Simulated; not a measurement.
# Sb4Rb4Cl23As, a composed functional: a self-consistent calculation at fixed positions

Program: an electronic-structure code (development build), plane waves with its own PAW datasets. The cell is a crystal's, with a point defect. It was generated, and needn't be a real material.

## Input

Lengths are in Å, energies in eV and positions fractional. Keys for the starting density, mixing and convergence are left out.

```yaml
crystal:
  lattice:
    - [6.009183, 9.423546, 0.033015]
    - [5.981634, -3.123672, -0.002684]
    - [-3.524058, -3.177966, -11.899015]
  atoms:
    - { symbol: Sb, position: [0.509257, 0.501147, 0.510074] }
    - { symbol: Sb, position: [0.998131, 0.011157, 0.491557] }
    - { symbol: Sb, position: [0.995934, 0.510935, 0.002026] }
    - { symbol: Sb, position: [0.500598, 0.991592, 0.005457] }
    - { symbol: Rb, position: [0.322834, 0.922796, 0.246726] }
    - { symbol: Rb, position: [0.815779, 0.431052, 0.249306] }
    - { symbol: Rb, position: [0.180792, 0.57143, 0.748849] }
    - { symbol: Rb, position: [0.684154, 0.064962, 0.749066] }
    - { symbol: Cl, position: [0.820425, 0.941227, 0.335209] }
    - { symbol: Cl, position: [0.313447, 0.436869, 0.324154] }
    - { symbol: Cl, position: [0.527666, 0.214258, 0.159719] }
    - { symbol: Cl, position: [0.013713, 0.712909, 0.165369] }
    - { symbol: Cl, position: [0.679854, 0.573816, 0.659561] }
    - { symbol: Cl, position: [0.178427, 0.073858, 0.659169] }
    - { symbol: Cl, position: [0.980757, 0.267102, 0.832938] }
    - { symbol: Cl, position: [0.479545, 0.759238, 0.832658] }
    - { symbol: Cl, position: [0.923271, 0.314392, 0.539115] }
    - { symbol: As, position: [0.410623, 0.820258, 0.532105] }
    - { symbol: Cl, position: [0.273027, 0.98223, 0.960797] }
    - { symbol: Cl, position: [0.77897, 0.489954, 0.96266] }
    - { symbol: Cl, position: [0.587094, 0.178305, 0.470318] }
    - { symbol: Cl, position: [0.080873, 0.67258, 0.471527] }
    - { symbol: Cl, position: [0.226921, 0.521272, 0.038234] }
    - { symbol: Cl, position: [0.725203, 0.015382, 0.042828] }
    - { symbol: Cl, position: [0.912286, 0.865833, 0.610233] }
    - { symbol: Cl, position: [0.398799, 0.361941, 0.603786] }
    - { symbol: Cl, position: [0.964573, 0.774631, 0.890059] }
    - { symbol: Cl, position: [0.457771, 0.266863, 0.886862] }
    - { symbol: Cl, position: [0.602673, 0.627105, 0.38517] }
    - { symbol: Cl, position: [0.097313, 0.125821, 0.386392] }
    - { symbol: Cl, position: [0.531236, 0.731821, 0.116068] }
    - { symbol: Cl, position: [0.041816, 0.242511, 0.108884] }
kpoints:
  mp_grid: { grid: [2, 3, 2], shift: [0.5, 0.0, 0.0] }
magnetization:
  spin_polarized: false
scf:
  occupations: { method: gaussian, width: 0.1121 }
  lower_state_search: "off"
hamiltonian:
  pseudopotentials: { kind: paw }
  xc: { exchange: { pbe: 0.77, slater: 0.23 }, correlation: lyp }
basis:
  ecutwfc: 420
```

## Result

- Free energy: -68102.2477 eV per cell, -2128.1952 eV per atom (its zero depends on the PAW datasets)
- Energy extrapolated to zero smearing: -68102.1937 eV per cell
- Valence electrons: 272
- k-points at the start of the run: 6
- Spin: not polarised

Electrons near each atom are the smooth valence density's integral over a sphere (radii in Å: Sb 1.40, Rb 1.40, Cl 1.28, As 1.40). The spheres may overlap, only waves up to 11 Å⁻¹ are summed, and the values aren't ionic charges.

| Atom | Electrons |
|---|---|
| Sb 1 | 13.50 |
| Sb 2 | 13.48 |
| Sb 3 | 13.31 |
| Sb 4 | 13.27 |
| Rb 5 | 7.42 |
| Rb 6 | 7.42 |
| Rb 7 | 7.42 |
| Rb 8 | 7.42 |
| Cl 9 | 6.26 |
| Cl 10 | 6.16 |
| Cl 11 | 6.27 |
| Cl 12 | 6.25 |
| Cl 13 | 6.32 |
| Cl 14 | 6.22 |
| Cl 15 | 6.16 |
| Cl 16 | 6.16 |
| Cl 17 | 6.29 |
| As 18 | 13.83 |
| Cl 19 | 6.19 |
| Cl 20 | 6.24 |
| Cl 21 | 6.22 |
| Cl 22 | 6.21 |
| Cl 23 | 6.17 |
| Cl 24 | 6.20 |
| Cl 25 | 6.22 |
| Cl 26 | 6.24 |
| Cl 27 | 6.21 |
| Cl 28 | 6.18 |
| Cl 29 | 6.19 |
| Cl 30 | 6.26 |
| Cl 31 | 6.24 |
| Cl 32 | 6.24 |

Long-wave Fourier components of the smooth valence density, as its integral over the cell times exp(-iG·r), in electrons:

| h k l | d, Å | Re | Im |
|---|---|---|---|
| 0 0 1 | 11.886 | -7.88 | 0.62 |
| 1 0 0 | 10.418 | -5.36 | -3.48 |
| 1 0 -1 | 9.717 | 4.12 | 4.71 |
| 1 0 1 | 6.743 | 7.09 | 1.85 |
| 0 1 0 | 6.686 | 2.74 | 8.16 |
| 1 0 -2 | 6.187 | -3.28 | -8.95 |
| 0 1 -1 | 6.108 | -2.58 | -3.63 |
| 0 0 2 | 5.943 | 56.4 | -6.83 |
| 1 1 -1 | 5.864 | -53.3 | 7.38 |
| 1 1 0 | 5.741 | 1.48 | -8.70 |
| 0 1 1 | 5.582 | -4.45 | -4.13 |
| 2 0 -1 | 5.544 | -10.3 | -5.02 |
| 1 -1 0 | 5.519 | -10.6 | 5.45 |
| 1 -1 -1 | 5.210 | -48.0 | -5.46 |

This state isn't known to be the ground state.
